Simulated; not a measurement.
# CrN, HSE06: a self-consistent calculation at fixed positions

Program: an electronic-structure code (development build), plane waves with its own PAW datasets. The cell is strained, with displaced atoms. It was generated, and needn't be a real material.

## Input

Lengths are in Å, energies in eV and positions fractional. Keys for the starting density, mixing and convergence are left out.

```yaml
crystal:
  lattice:
    - [0.058301, 2.090268, 2.10664]
    - [2.178594, 0.007214, 2.157727]
    - [2.185277, 2.148038, 0.000531]
  atoms:
    - { symbol: Cr, position: [0.015094, 0.990029, 0.03968], spin: 3.0 }
    - { symbol: "N", position: [0.502689, 0.520715, 0.508401] }
kpoints:
  mp_grid: { grid: [7, 7, 7], shift: [0, 0, 0] }
magnetization:
  spin_polarized: true
scf:
  occupations: { method: fermi_dirac, width: 0.0753 }
hamiltonian:
  pseudopotentials: { kind: paw }
  xc: hse06
basis:
  ecutwfc: 420
```

## Result

- Free energy: -3761.8204 eV per cell, -1880.9102 eV per atom (its zero depends on the PAW datasets)
- Energy extrapolated to zero smearing: -3761.8204 eV per cell
- Valence electrons: 19
- k-points at the start of the run: 172
- Spin: collinear
- Total spin moment of the cell: about 3.0 μB

Electrons near each atom are the smooth valence density's integral over a sphere (radii in Å: Cr 1.40, N 1.02). The spheres may overlap, only waves up to 11 Å⁻¹ are summed, and the values aren't ionic charges. The spin moments are the program's own, from other spheres that don't overlap.

| Atom | Electrons | Spin moment, μB |
|---|---|---|
| Cr 1 | 13.65 | 2.52 |
| N 2 | 4.99 | -0.02 |

Long-wave Fourier components of the smooth valence density, as its integral over the cell times exp(-iG·r), in electrons:

| h k l | d, Å | Re | Im |
|---|---|---|---|
| 0 0 1 | 2.488 | 4.99 | -1.88 |
| 1 1 1 | 2.488 | 4.98 | -1.69 |
| 0 1 0 | 2.477 | 5.24 | 0.91 |
| 1 0 0 | 2.399 | 5.10 | -0.71 |
| 0 1 1 | 2.151 | 9.32 | -1.75 |
| 1 1 0 | 2.131 | 9.34 | -0.57 |
| 1 0 1 | 2.114 | 8.86 | -2.52 |
| 1 2 1 | 1.533 | 5.58 | -1.37 |
| 1 1 2 | 1.532 | 5.06 | -2.62 |
| 0 1 -1 | 1.520 | 5.42 | 1.32 |
| 1 0 -1 | 1.496 | 5.43 | 0.72 |
| 1 -1 0 | 1.485 | 5.34 | -0.57 |
| 2 1 1 | 1.483 | 5.05 | -1.82 |
| 1 2 2 | 1.311 | 2.54 | -1.35 |

This state isn't known to be the ground state. A hybrid can settle in a wrong state on a partly filled d or f shell, so these values are doubtful.
